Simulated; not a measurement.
# Ag2Be4, a composed functional: a self-consistent calculation at fixed positions

Program: an electronic-structure code (development build), plane waves with its own PAW datasets. The cell is a known structure type with other elements put in, at an estimated volume, with no exact symmetry. It was generated, and needn't be a real material.

## Input

Lengths are in Å, energies in eV and positions fractional. Keys for the starting density, mixing and convergence are left out.

```yaml
crystal:
  lattice:
    - [0.01892507, 3.12261262, 3.22758563]
    - [3.05464811, 0.05847036, 3.18804134]
    - [3.13536862, 3.16378883, -0.02225114]
  atoms:
    - { symbol: Ag, position: [0.06121, 0.928878, 0.020801] }
    - { symbol: Ag, position: [0.22866, 0.226607, 0.275723] }
    - { symbol: Be, position: [0.60053, 0.680999, 0.589787] }
    - { symbol: Be, position: [0.165086, 0.596489, 0.61543] }
    - { symbol: Be, position: [0.681989, 0.591155, 0.084881] }
    - { symbol: Be, position: [0.587687, 0.173959, 0.527829] }
kpoints:
  mp_grid: { grid: [5, 5, 5], shift: [0.0, 0.0, 0.0] }
magnetization:
  spin_polarized: false
scf:
  occupations: { method: tetrahedron }
  lower_state_search: "off"
hamiltonian:
  pseudopotentials: { kind: paw }
  xc: { exchange: { slater: 0.71, b88: 0.29 }, correlation: lyp }
basis:
  ecutwfc: 420
```

## Result

- Free energy: -15269.6316 eV per cell, -2544.9386 eV per atom (its zero depends on the PAW datasets)
- Valence electrons: 46
- k-points at the start of the run: 63
- Spin: not polarised

Electrons near each atom are the smooth valence density's integral over a sphere (radii in Å: Ag 1.40, Be 1.31). The spheres may overlap, only waves up to 11 Å⁻¹ are summed, and the values aren't ionic charges.

| Atom | Electrons |
|---|---|
| Ag 1 | 18.50 |
| Ag 2 | 18.54 |
| Be 3 | 2.38 |
| Be 4 | 2.34 |
| Be 5 | 2.27 |
| Be 6 | 2.49 |

Long-wave Fourier components of the smooth valence density, as its integral over the cell times exp(-iG·r), in electrons:

| h k l | d, Å | Re | Im |
|---|---|---|---|
| 0 0 1 | 3.680 | 10.2 | -15.2 |
| 1 1 1 | 3.646 | 11.7 | 11.5 |
| 1 0 0 | 3.613 | 13.5 | -18.3 |
| 0 1 0 | 3.554 | 13.3 | -6.83 |
| 1 1 0 | 3.218 | 0.36 | -2.80 |
| 1 0 1 | 3.113 | -0.62 | -5.74 |
| 0 1 1 | 3.084 | -1.08 | 4.12 |
| 1 0 -1 | 2.249 | 18.6 | 0.49 |
| 2 1 1 | 2.244 | 17.9 | -1.66 |
| 0 1 -1 | 2.231 | 17.1 | 8.16 |
| 1 1 2 | 2.227 | 18.7 | -2.18 |
| 1 2 1 | 2.205 | 17.9 | 6.12 |
| 1 -1 0 | 2.156 | 15.3 | -6.89 |
| 1 1 -1 | 1.941 | 11.1 | -5.64 |

This state isn't known to be the ground state.
